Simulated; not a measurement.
# AuRhO2, B3LYP5: a self-consistent calculation at fixed positions

Program: an electronic-structure code (development build), plane waves with its own PAW datasets. The cell is a known structure type with other elements put in, then strained and with its atoms displaced. It was generated, and needn't be a real material.

## Input

Lengths are in Å, energies in eV and positions fractional. Keys for the starting density, mixing and convergence are left out.

```yaml
crystal:
  lattice:
    - [3.766222, 0.003687, -0.001898]
    - [0.003687, 3.770528, -0.003433]
    - [-0.001636, -0.002959, 3.251984]
  atoms:
    - { symbol: Au, position: [0.531083, 0.501959, 0.526495] }
    - { symbol: Rh, position: [0.037347, 0.947659, 0.000228], spin: 1.0 }
    - { symbol: O, position: [0.482703, 0.991052, 0.998448] }
    - { symbol: O, position: [0.967633, 0.491795, 0.026806] }
kpoints:
  mp_grid: { grid: [5, 5, 6], shift: [0, 0, 0] }
magnetization:
  spin_polarized: true
scf:
  occupations: { method: gaussian, width: 0.0719 }
hamiltonian:
  pseudopotentials: { kind: paw }
  xc: b3lyp5
basis:
  ecutwfc: 420
```

## Result

- Free energy: -20694.0038 eV per cell, -5173.5009 eV per atom (its zero depends on the PAW datasets)
- Energy extrapolated to zero smearing: -20694.0038 eV per cell
- Valence electrons: 48
- k-points at the start of the run: 76
- Spin: collinear
- Total spin moment of the cell: about -1.2 μB

Electrons near each atom are the smooth valence density's integral over a sphere (radii in Å: Au 1.40, Rh 1.40, O 0.95). The spheres may overlap, only waves up to 11 Å⁻¹ are summed, and the values aren't ionic charges. The spin moments are the program's own, from other spheres that don't overlap.

| Atom | Electrons | Spin moment, μB |
|---|---|---|
| Au 1 | 17.80 | -0.07 |
| Rh 2 | 17.53 | -0.50 |
| O 3 | 5.87 | -0.37 |
| O 4 | 5.84 | 0.05 |

Long-wave Fourier components of the smooth valence density, as its integral over the cell times exp(-iG·r), in electrons:

| h k l | d, Å | Re | Im |
|---|---|---|---|
| 0 1 0 | 3.771 | -2.12 | 4.20 |
| 1 0 0 | 3.766 | -1.56 | 0.24 |
| 0 0 1 | 3.252 | 7.88 | 1.33 |
| 1 1 0 | 2.667 | 12.0 | -2.96 |
| 1 -1 0 | 2.662 | 10.3 | -7.91 |
| 0 1 -1 | 2.465 | 17.8 | 3.64 |
| 1 0 -1 | 2.463 | 17.9 | -1.31 |
| 0 1 1 | 2.460 | 17.7 | 1.76 |
| 1 0 1 | 2.460 | 17.5 | -5.79 |
| 1 1 -1 | 2.064 | -6.55 | -0.81 |
| 1 -1 1 | 2.061 | -7.54 | -1.31 |
| 1 1 1 | 2.060 | -6.29 | 2.61 |
| 1 -1 -1 | 2.059 | -7.83 | -4.74 |
| 0 2 0 | 1.885 | 16.9 | 4.25 |

A later search on this cell and these settings reached a state 51 meV per atom lower, so the state above isn't the ground state.
